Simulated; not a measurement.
# Ti2Gd2Si2, PBE: a self-consistent calculation at fixed positions

Program: an electronic-structure code (development build), plane waves with its own PAW datasets. The cell is strained, with displaced atoms. It was generated, and needn't be a real material.

## Input

Lengths are in Å, energies in eV and positions fractional. Keys for the starting density, mixing and convergence are left out.

```yaml
crystal:
  lattice:
    - [4.075481, 0.003709, 0.012341]
    - [0.003709, 4.054822, -0.004239]
    - [0.023304, -0.008005, 7.715832]
  atoms:
    - { symbol: Ti, position: [0.754898, 0.254448, 0.988692] }
    - { symbol: Ti, position: [0.229591, 0.753187, 0.997454] }
    - { symbol: Gd, position: [0.231907, 0.246655, 0.645748] }
    - { symbol: Gd, position: [0.729692, 0.773081, 0.331578] }
    - { symbol: Si, position: [0.24829, 0.249375, 0.247423] }
    - { symbol: Si, position: [0.770879, 0.769691, 0.770644] }
kpoints:
  mp_grid: { grid: [5, 5, 3], shift: [0.5, 0.5, 0.5] }
magnetization:
  spin_polarized: false
scf:
  occupations: { method: fermi_dirac }
  lower_state_search: "off"
hamiltonian:
  pseudopotentials: { kind: paw }
  xc: pbe
basis:
  ecutwfc: 420
```

## Result

- Free energy: -24924.7393 eV per cell, -4154.1232 eV per atom (its zero depends on the PAW datasets)
- Energy extrapolated to zero smearing: -24923.8693 eV per cell
- Valence electrons: 68
- k-points at the start of the run: 38
- Spin: not polarised

Electrons near each atom are the smooth valence density's integral over a sphere (radii in Å: Ti 1.40, Gd 1.40, Si 1.40). The spheres may overlap, only waves up to 11 Å⁻¹ are summed, and the values aren't ionic charges.

| Atom | Electrons |
|---|---|
| Ti 1 | 10.89 |
| Ti 2 | 10.89 |
| Gd 3 | 15.87 |
| Gd 4 | 15.90 |
| Si 5 | 3.41 |
| Si 6 | 3.47 |

Long-wave Fourier components of the smooth valence density, as its integral over the cell times exp(-iG·r), in electrons:

| h k l | d, Å | Re | Im |
|---|---|---|---|
| 0 0 1 | 7.716 | 4.56 | -0.35 |
| 1 0 0 | 4.075 | 1.59 | 0.02 |
| 0 1 0 | 4.055 | 2.39 | -0.16 |
| 0 0 2 | 3.858 | 3.45 | 0.60 |
| 1 0 1 | 3.613 | 17.4 | 4.41 |
| 1 0 -1 | 3.595 | -14.8 | -1.02 |
| 0 1 -1 | 3.592 | -18.1 | 2.85 |
| 0 1 1 | 3.586 | 16.0 | 0.59 |
| 1 1 0 | 2.877 | -8.17 | -0.57 |
| 1 -1 0 | 2.872 | 7.88 | 2.61 |
| 1 0 2 | 2.810 | -17.5 | -4.61 |
| 0 1 -2 | 2.798 | 16.4 | -3.46 |
| 1 0 -2 | 2.793 | 20.1 | -0.47 |
| 0 1 2 | 2.792 | -18.3 | -1.39 |

This state isn't known to be the ground state.
